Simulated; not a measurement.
# H2, r2SCAN: a self-consistent calculation at fixed positions

Program: an electronic-structure code (development build), plane waves with its own PAW datasets. The system is an isolated atom, molecule or cluster in a periodic box.

## Input

Lengths are in Å, energies in eV and positions fractional. Keys for the starting density, mixing and convergence are left out.

```yaml
crystal:
  lattice:
    - [10.212575, 0.0, 0.0]
    - [0.0, 10.619323, 0.0]
    - [0.0, 0.0, 9.713538]
  atoms:
    - { symbol: H, position: [0.368927, 0.744592, 0.081992] }
    - { symbol: H, position: [0.33512, 0.684377, 0.066967] }
kpoints:
  mp_grid: { grid: [1, 1, 1], shift: [0.0, 0.0, 0.0] }
magnetization:
  spin_polarized: false
scf:
  occupations: { method: fermi_dirac }
  lower_state_search: "off"
hamiltonian:
  pseudopotentials: { kind: paw }
  xc: r2scan
basis:
  ecutwfc: 500
```

## Result

- Free energy: -31.8913 eV per cell, -15.9457 eV per atom (its zero depends on the PAW datasets)
- Energy extrapolated to zero smearing: -31.8913 eV per cell
- Valence electrons: 2
- k-points at the start of the run: 1
- Spin: not polarised

Electrons near each atom are the smooth valence density's integral over a sphere (radii in Å: H 0.66). The spheres may overlap, only waves up to 11 Å⁻¹ are summed, and the values aren't ionic charges.

| Atom | Electrons |
|---|---|
| H 1 | 0.79 |
| H 2 | 0.79 |

Long-wave Fourier components of the smooth valence density, as its integral over the cell times exp(-iG·r), in electrons:

| h k l | d, Å | Re | Im |
|---|---|---|---|
| 0 1 0 | 10.619 | -0.42 | 1.86 |
| 1 0 0 | 10.213 | -1.15 | -1.53 |
| 0 0 1 | 9.713 | 1.71 | -0.86 |
| 1 1 0 | 7.361 | 1.65 | -0.73 |
| 1 -1 0 | 7.361 | -1.20 | 1.41 |
| 0 1 1 | 7.167 | 0.44 | 1.76 |
| 0 1 -1 | 7.167 | -1.17 | 1.41 |
| 1 0 1 | 7.038 | -1.64 | -0.81 |
| 1 0 -1 | 7.038 | -0.32 | -1.81 |
| 1 1 1 | 5.867 | 1.09 | -1.33 |
| 1 1 -1 | 5.867 | 1.74 | 0.09 |
| 1 -1 1 | 5.867 | -0.42 | 1.72 |
| 1 -1 -1 | 5.867 | -1.63 | 0.68 |
| 0 2 0 | 5.310 | -1.50 | -0.72 |

This state isn't known to be the ground state.
